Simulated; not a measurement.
# Hf2Te2Ge2, PBE: a self-consistent calculation at fixed positions

Program: an electronic-structure code (development build), plane waves with its own PAW datasets. The cell is a known structure type with other elements put in, then strained and with its atoms displaced. It was generated, and needn't be a real material.

## Input

Lengths are in Å, energies in eV and positions fractional. Keys for the starting density, mixing and convergence are left out.

```yaml
crystal:
  lattice:
    - [3.977287, 0.00278, 0.009065]
    - [0.00278, 3.965253, 0.005804]
    - [0.020232, 0.012952, 8.832676]
  atoms:
    - { symbol: Hf, position: [0.9656, 0.495634, 0.2584] }
    - { symbol: Hf, position: [0.485568, 0.012304, 0.742038] }
    - { symbol: Te, position: [0.971799, 0.502061, 0.608366] }
    - { symbol: Te, position: [0.505987, 0.996418, 0.38504] }
    - { symbol: Ge, position: [0.985635, 0.012657, 0.997473] }
    - { symbol: Ge, position: [0.527551, 0.496527, 0.013895] }
kpoints:
  mp_grid: { grid: [5, 5, 2], shift: [0.5, 0.0, 0.0] }
magnetization:
  spin_polarized: false
scf:
  occupations: { method: fermi_dirac }
  lower_state_search: "off"
hamiltonian:
  pseudopotentials: { kind: paw }
  xc: pbe
basis:
  ecutwfc: 420
```

## Result

- Free energy: -53995.9786 eV per cell, -8999.3298 eV per atom (its zero depends on the PAW datasets)
- Energy extrapolated to zero smearing: -53995.9607 eV per cell
- Valence electrons: 112
- k-points at the start of the run: 26
- Spin: not polarised

Electrons near each atom are the smooth valence density's integral over a sphere (radii in Å: Hf 1.40, Te 1.40, Ge 1.40). The spheres may overlap, only waves up to 11 Å⁻¹ are summed, and the values aren't ionic charges.

| Atom | Electrons |
|---|---|
| Hf 1 | 23.83 |
| Hf 2 | 23.75 |
| Te 3 | 14.19 |
| Te 4 | 14.23 |
| Ge 5 | 12.86 |
| Ge 6 | 12.87 |

Long-wave Fourier components of the smooth valence density, as its integral over the cell times exp(-iG·r), in electrons:

| h k l | d, Å | Re | Im |
|---|---|---|---|
| 0 0 1 | 8.833 | 1.33 | -1.42 |
| 0 0 2 | 4.416 | -14.9 | -1.35 |
| 1 0 0 | 3.977 | -0.42 | 7.91 |
| 0 1 0 | 3.965 | -0.11 | -2.83 |
| 1 0 1 | 3.633 | 5.09 | -22.2 |
| 0 1 1 | 3.621 | 1.38 | 24.3 |
| 1 0 -1 | 3.620 | -5.15 | 23.9 |
| 0 1 -1 | 3.614 | -0.68 | -26.8 |
| 1 0 2 | 2.962 | 2.28 | -12.0 |
| 0 1 2 | 2.955 | -0.78 | 17.6 |
| 1 0 -2 | 2.949 | 0.31 | 13.4 |
| 0 1 -2 | 2.946 | -0.40 | -15.8 |
| 0 0 3 | 2.944 | 33.3 | -1.43 |
| 1 1 0 | 2.810 | -31.7 | -6.86 |

This state isn't known to be the ground state.
